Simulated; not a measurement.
# BaSm2NiO5, PBE: a self-consistent calculation at fixed positions

Program: an electronic-structure code (development build), plane waves with its own PAW datasets. The cell matches entry 2002377 of the Crystallography Open Database, at 1.006 times its volume per atom.

## Input

Lengths are in Å, energies in eV and positions fractional. Keys for the starting density, mixing and convergence are left out.

```yaml
crystal:
  lattice:
    - [0.0, 5.887386, 0.0]
    - [3.814225, 0.0, 0.0]
    - [1.907112, 2.943693, -5.792186]
  atoms:
    - { symbol: Ba, position: [0.0, 0.0, 0.0] }
    - { symbol: Sm, position: [0.7025, 0.2025, 0.595] }
    - { symbol: Sm, position: [0.2975, 0.7975, 0.405] }
    - { symbol: Ni, position: [0.5, 0.5, 0.0] }
    - { symbol: O, position: [0.115, 0.354, 0.292] }
    - { symbol: O, position: [0.593, 0.354, 0.292] }
    - { symbol: O, position: [0.885, 0.646, 0.708] }
    - { symbol: O, position: [0.407, 0.646, 0.708] }
    - { symbol: O, position: [0.5, 0.0, 0.0] }
kpoints:
  mp_grid: { grid: [4, 5, 3], shift: [0.0, 0.0, 0.5] }
magnetization:
  spin_polarized: false
scf:
  occupations: { method: fermi_dirac }
  lower_state_search: "off"
hamiltonian:
  pseudopotentials: { kind: paw }
  xc: pbe
basis:
  ecutwfc: 420
```

## Result

- Free energy: -31116.9255 eV per cell, -3457.4362 eV per atom (its zero depends on the PAW datasets)
- Energy extrapolated to zero smearing: -31116.1856 eV per cell
- Valence electrons: 90
- k-points at the start of the run: 31
- Spin: not polarised

Electrons near each atom are the smooth valence density's integral over a sphere (radii in Å: Ba 1.40, Sm 1.40, Ni 1.38, O 0.95). The spheres may overlap, only waves up to 11 Å⁻¹ are summed, and the values aren't ionic charges.

| Atom | Electrons |
|---|---|
| Ba 1 | 7.35 |
| Sm 2 | 13.81 |
| Sm 3 | 13.81 |
| Ni 4 | 17.93 |
| O 5 | 5.62 |
| O 6 | 5.62 |
| O 7 | 5.62 |
| O 8 | 5.62 |
| O 9 | 5.73 |

Long-wave Fourier components of the smooth valence density, as its integral over the cell times exp(-iG·r), in electrons:

| h k l | d, Å | Re | Im |
|---|---|---|---|
| 0 0 1 | 5.792 | 1.69 | 0.00 |
| 1 0 0 | 5.248 | -23.4 | 0.00 |
| 1 0 1 | 5.248 | -23.4 | 0.00 |
| 0 1 0 | 3.623 | -11.3 | 0.00 |
| 0 1 1 | 3.623 | -11.3 | 0.00 |
| 1 0 2 | 3.229 | 0.95 | 0.00 |
| 1 0 -1 | 3.229 | 0.95 | 0.00 |
| 1 1 1 | 3.201 | -4.17 | 0.00 |
| 1 -1 0 | 3.201 | -4.17 | 0.00 |
| 2 0 1 | 2.944 | 20.4 | 0.00 |
| 0 0 2 | 2.896 | 11.8 | 0.00 |
| 1 1 0 | 2.802 | 24.9 | 0.00 |
| 1 1 2 | 2.802 | 24.9 | 0.00 |
| 1 -1 1 | 2.802 | 24.9 | 0.00 |

This state isn't known to be the ground state.
